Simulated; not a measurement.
# HgBe, r2SCAN: a self-consistent calculation at fixed positions

Program: an electronic-structure code (development build), plane waves with its own PAW datasets. The cell is a known structure type with other elements put in, at an estimated volume. It was generated, and needn't be a real material.

## Input

Lengths are in Å, energies in eV and positions fractional. Keys for the starting density, mixing and convergence are left out.

```yaml
crystal:
  lattice:
    - [2.791066, 0.0, 0.0]
    - [0.0, 2.791066, 0.0]
    - [0.0, 0.0, 3.593345]
  atoms:
    - { symbol: Hg, position: [0.0, 0.0, 0.0] }
    - { symbol: Be, position: [0.5, 0.5, 0.5] }
kpoints:
  mp_grid: { grid: [6, 6, 5], shift: [0.5, 0.5, 0.0] }
magnetization:
  spin_polarized: false
scf:
  occupations: { method: gaussian, width: 0.0111 }
  lower_state_search: "off"
hamiltonian:
  pseudopotentials: { kind: paw }
  xc: r2scan
basis:
  ecutwfc: 500
```

## Result

- Free energy: -13919.8889 eV per cell, -6959.9445 eV per atom (its zero depends on the PAW datasets)
- Energy extrapolated to zero smearing: -13919.8887 eV per cell
- Valence electrons: 22
- k-points at the start of the run: 18
- Spin: not polarised

Electrons near each atom are the smooth valence density's integral over a sphere (radii in Å: Hg 1.40, Be 1.31). The spheres may overlap, only waves up to 11 Å⁻¹ are summed, and the values aren't ionic charges.

| Atom | Electrons |
|---|---|
| Hg 1 | 18.90 |
| Be 2 | 1.70 |

Long-wave Fourier components of the smooth valence density, as its integral over the cell times exp(-iG·r), in electrons:

| h k l | d, Å | Re | Im |
|---|---|---|---|
| 0 0 1 | 3.593 | 13.4 | 0.00 |
| 0 1 0 | 2.791 | 11.3 | 0.00 |
| 1 0 0 | 2.791 | 11.3 | 0.00 |
| 0 1 1 | 2.204 | 8.98 | 0.00 |
| 0 1 -1 | 2.204 | 8.98 | 0.00 |
| 1 0 1 | 2.204 | 8.98 | 0.00 |
| 1 0 -1 | 2.204 | 8.98 | 0.00 |
| 1 1 0 | 1.974 | 7.52 | 0.00 |
| 1 -1 0 | 1.974 | 7.52 | 0.00 |
| 0 0 2 | 1.797 | 6.32 | 0.00 |
| 1 1 1 | 1.730 | 6.02 | 0.00 |
| 1 1 -1 | 1.730 | 6.02 | 0.00 |
| 1 -1 1 | 1.730 | 6.02 | 0.00 |
| 1 -1 -1 | 1.730 | 6.02 | 0.00 |

This state isn't known to be the ground state.
